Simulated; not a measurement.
# Si3O6, r2SCAN: a self-consistent calculation at fixed positions

Program: an electronic-structure code (development build), plane waves with its own PAW datasets. The cell is strained, with displaced atoms. It was generated, and needn't be a real material.

## Input

Lengths are in Å, energies in eV and positions fractional. Keys for the starting density, mixing and convergence are left out.

```yaml
crystal:
  lattice:
    - [4.895218, -0.081823, -0.099294]
    - [-2.51847, 4.250878, 0.054825]
    - [-0.108441, 0.006529, 5.325707]
  atoms:
    - { symbol: Si, position: [0.49115, 0.964971, 0.002106] }
    - { symbol: Si, position: [0.459619, 0.487834, 0.323651] }
    - { symbol: Si, position: [0.988923, 0.474464, 0.667804] }
    - { symbol: O, position: [0.403478, 0.209802, 0.193722] }
    - { symbol: O, position: [0.173069, 0.39209, 0.505665] }
    - { symbol: O, position: [0.737796, 0.162024, 0.846217] }
    - { symbol: O, position: [0.554028, 0.781385, 0.155283] }
    - { symbol: O, position: [0.799852, 0.591301, 0.506946] }
    - { symbol: O, position: [0.206979, 0.79575, 0.818055] }
kpoints:
  mp_grid: { grid: [4, 4, 4], shift: [0.5, 0.5, 0.0] }
magnetization:
  spin_polarized: false
scf:
  occupations: { method: fermi_dirac }
  lower_state_search: "off"
hamiltonian:
  pseudopotentials: { kind: paw }
  xc: r2scan
basis:
  ecutwfc: 500
```

## Result

- Free energy: -5334.2826 eV per cell, -592.6981 eV per atom (its zero depends on the PAW datasets)
- Energy extrapolated to zero smearing: -5334.2826 eV per cell
- Valence electrons: 48
- k-points at the start of the run: 32
- Spin: not polarised

Electrons near each atom are the smooth valence density's integral over a sphere (radii in Å: Si 1.40, O 0.95). The spheres may overlap, only waves up to 11 Å⁻¹ are summed, and the values aren't ionic charges.

| Atom | Electrons |
|---|---|
| Si 1 | 10.08 |
| Si 2 | 8.35 |
| Si 3 | 8.29 |
| O 4 | 6.07 |
| O 5 | 6.15 |
| O 6 | 6.19 |
| O 7 | 6.30 |
| O 8 | 6.02 |
| O 9 | 6.14 |

Long-wave Fourier components of the smooth valence density, as its integral over the cell times exp(-iG·r), in electrons:

| h k l | d, Å | Re | Im |
|---|---|---|---|
| 0 0 1 | 5.322 | -0.50 | 0.20 |
| 1 -1 0 | 4.291 | -6.03 | 0.58 |
| 0 1 0 | 4.208 | -3.61 | 0.17 |
| 1 0 0 | 4.168 | -5.90 | -1.11 |
| 1 -1 -1 | 3.401 | -6.91 | 13.0 |
| 1 0 -1 | 3.337 | -7.33 | -10.1 |
| 0 1 1 | 3.303 | 11.7 | 2.60 |
| 0 1 -1 | 3.299 | 14.3 | 0.25 |
| 1 -1 1 | 3.283 | -6.11 | -9.89 |
| 1 0 1 | 3.229 | -9.82 | 10.8 |
| 0 0 2 | 2.661 | -0.65 | -0.23 |
| 1 -2 0 | 2.469 | -4.67 | 1.55 |
| 2 -1 0 | 2.445 | -2.04 | -1.61 |
| 1 1 0 | 2.399 | -4.71 | 0.52 |

This state isn't known to be the ground state.
